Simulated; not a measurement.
# Ba3Cr2O8, a composed functional: a self-consistent calculation at fixed positions

Program: an electronic-structure code (development build), plane waves with its own PAW datasets. The cell is strained, with displaced atoms. It was generated, and needn't be a real material.

## Input

Lengths are in Å, energies in eV and positions fractional. Keys for the starting density, mixing and convergence are left out.

```yaml
crystal:
  lattice:
    - [5.651026, -0.037478, 0.049065]
    - [-2.85797, 4.829863, -0.170039]
    - [-2.775443, 1.413943, 6.930478]
  atoms:
    - { symbol: Ba, position: [0.013037, 0.028996, 0.979645] }
    - { symbol: Ba, position: [0.202912, 0.784467, 0.61334] }
    - { symbol: Ba, position: [0.796335, 0.233105, 0.370846] }
    - { symbol: Cr, position: [0.407724, 0.578258, 0.22094] }
    - { symbol: Cr, position: [0.586717, 0.395746, 0.771744] }
    - { symbol: O, position: [0.74425, 0.267528, 0.712568] }
    - { symbol: O, position: [0.728243, 0.762739, 0.736431] }
    - { symbol: O, position: [0.238669, 0.29304, 0.698159] }
    - { symbol: O, position: [0.284471, 0.7346, 0.311117] }
    - { symbol: O, position: [0.744102, 0.722608, 0.279269] }
    - { symbol: O, position: [0.301556, 0.236503, 0.323318] }
    - { symbol: O, position: [0.326617, 0.639355, 0.964275] }
    - { symbol: O, position: [0.688365, 0.299498, 0.052332] }
kpoints:
  mp_grid: { grid: [4, 4, 3], shift: [0.5, 0.5, 0.5] }
magnetization:
  spin_polarized: false
scf:
  occupations: { method: fermi_dirac, width: 0.0187 }
  lower_state_search: "off"
hamiltonian:
  pseudopotentials: { kind: paw }
  xc: { exchange: r2scan, correlation: pbe }
basis:
  ecutwfc: 500
```

## Result

- Free energy: -29216.1959 eV per cell, -2247.3997 eV per atom (its zero depends on the PAW datasets)
- Energy extrapolated to zero smearing: -29216.1867 eV per cell
- Valence electrons: 106
- k-points at the start of the run: 24
- Spin: not polarised

Electrons near each atom are the smooth valence density's integral over a sphere (radii in Å: Ba 1.40, Cr 1.40, O 0.95). The spheres may overlap, only waves up to 11 Å⁻¹ are summed, and the values aren't ionic charges.

| Atom | Electrons |
|---|---|
| Ba 1 | 7.47 |
| Ba 2 | 7.42 |
| Ba 3 | 7.51 |
| Cr 4 | 16.17 |
| Cr 5 | 15.76 |
| O 6 | 5.83 |
| O 7 | 5.75 |
| O 8 | 5.80 |
| O 9 | 5.72 |
| O 10 | 5.85 |
| O 11 | 5.76 |
| O 12 | 5.67 |
| O 13 | 5.65 |

Long-wave Fourier components of the smooth valence density, as its integral over the cell times exp(-iG·r), in electrons:

| h k l | d, Å | Re | Im |
|---|---|---|---|
| 0 0 1 | 6.993 | 2.21 | 0.57 |
| 0 1 0 | 4.745 | -18.8 | -3.73 |
| 1 -1 -1 | 4.722 | -11.0 | 2.05 |
| 1 0 0 | 4.704 | -17.8 | -0.21 |
| 1 -1 0 | 4.516 | 8.65 | 1.87 |
| 1 0 -1 | 4.424 | 8.14 | 0.24 |
| 0 1 1 | 4.272 | 8.66 | 0.88 |
| 0 1 -1 | 3.653 | -14.9 | -1.08 |
| 1 0 1 | 3.531 | -14.1 | 5.12 |
| 1 -1 -2 | 3.502 | -16.1 | -0.83 |
| 0 0 2 | 3.497 | -30.1 | 2.45 |
| 1 -1 1 | 3.260 | 18.1 | 3.06 |
| 1 0 -2 | 3.196 | 18.8 | -4.40 |
| 0 1 2 | 3.071 | 17.3 | 1.00 |

This state isn't known to be the ground state.
